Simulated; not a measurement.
# As2PbS4, a composed functional: a self-consistent calculation at fixed positions

Program: an electronic-structure code (development build), plane waves with its own PAW datasets. The cell is a known structure type with other elements put in, at an estimated volume. It was generated, and needn't be a real material.

## Input

Lengths are in Å, energies in eV and positions fractional. Keys for the starting density, mixing and convergence are left out.

```yaml
crystal:
  lattice:
    - [0.0, 5.734954, 0.0]
    - [5.734954, 0.0, 0.0]
    - [2.867477, 2.867477, -5.360844]
  atoms:
    - { symbol: As, position: [0.5, 0.5, 0.0] }
    - { symbol: Pb, position: [0.0, 0.0, 0.0] }
    - { symbol: As, position: [0.75, 0.25, 0.5] }
    - { symbol: S, position: [0.397, 0.417, 0.726] }
    - { symbol: S, position: [0.583, 0.123, 0.274] }
    - { symbol: S, position: [0.877, 0.857, 0.726] }
    - { symbol: S, position: [0.143, 0.603, 0.274] }
kpoints:
  mp_grid: { grid: [4, 4, 4], shift: [0.0, 0.0, 0.0] }
magnetization:
  spin_polarized: false
scf:
  occupations: { method: methfessel_paxton, width: 0.0988 }
  lower_state_search: "off"
hamiltonian:
  pseudopotentials: { kind: paw }
  xc: { exchange: { slater: 0.27, rpbe: 0.73 }, correlation: pbe }
basis:
  ecutwfc: 420
```

## Result

- Free energy: -25029.3949 eV per cell, -3575.6278 eV per atom (its zero depends on the PAW datasets)
- Energy extrapolated to zero smearing: -25029.3948 eV per cell
- Valence electrons: 68
- k-points at the start of the run: 14
- Spin: not polarised

Electrons near each atom are the smooth valence density's integral over a sphere (radii in Å: As 1.40, Pb 1.40, S 1.32). The spheres may overlap, only waves up to 11 Å⁻¹ are summed, and the values aren't ionic charges.

| Atom | Electrons |
|---|---|
| As 1 | 14.01 |
| Pb 2 | 12.06 |
| As 3 | 13.87 |
| S 4 | 5.31 |
| S 5 | 5.31 |
| S 6 | 5.31 |
| S 7 | 5.31 |

Long-wave Fourier components of the smooth valence density, as the integral over the cell of the density times exp(-iG·r), in electrons:

| h k l | d, Å | Re | Im |
|---|---|---|---|
| 0 0 1 | 5.361 | 8.22 | 0.00 |
| 0 1 0 | 5.057 | -3.27 | -11.7 |
| 0 1 1 | 5.057 | -3.27 | 11.7 |
| 1 0 0 | 5.057 | -3.27 | 11.7 |
| 1 0 1 | 5.057 | -3.27 | -11.7 |
| 1 1 1 | 4.055 | 9.72 | 0.00 |
| 1 -1 0 | 4.055 | 9.72 | 0.00 |
| 1 1 0 | 3.234 | 28.8 | 11.5 |
| 1 1 2 | 3.234 | 28.8 | -11.5 |
| 1 -1 1 | 3.234 | 28.8 | 11.5 |
| 1 -1 -1 | 3.234 | 28.8 | -11.5 |
| 0 1 2 | 3.033 | -1.27 | -10.3 |
| 0 1 -1 | 3.033 | -1.27 | 10.3 |
| 1 0 2 | 3.033 | -1.27 | 10.3 |

This state isn't known to be the ground state.
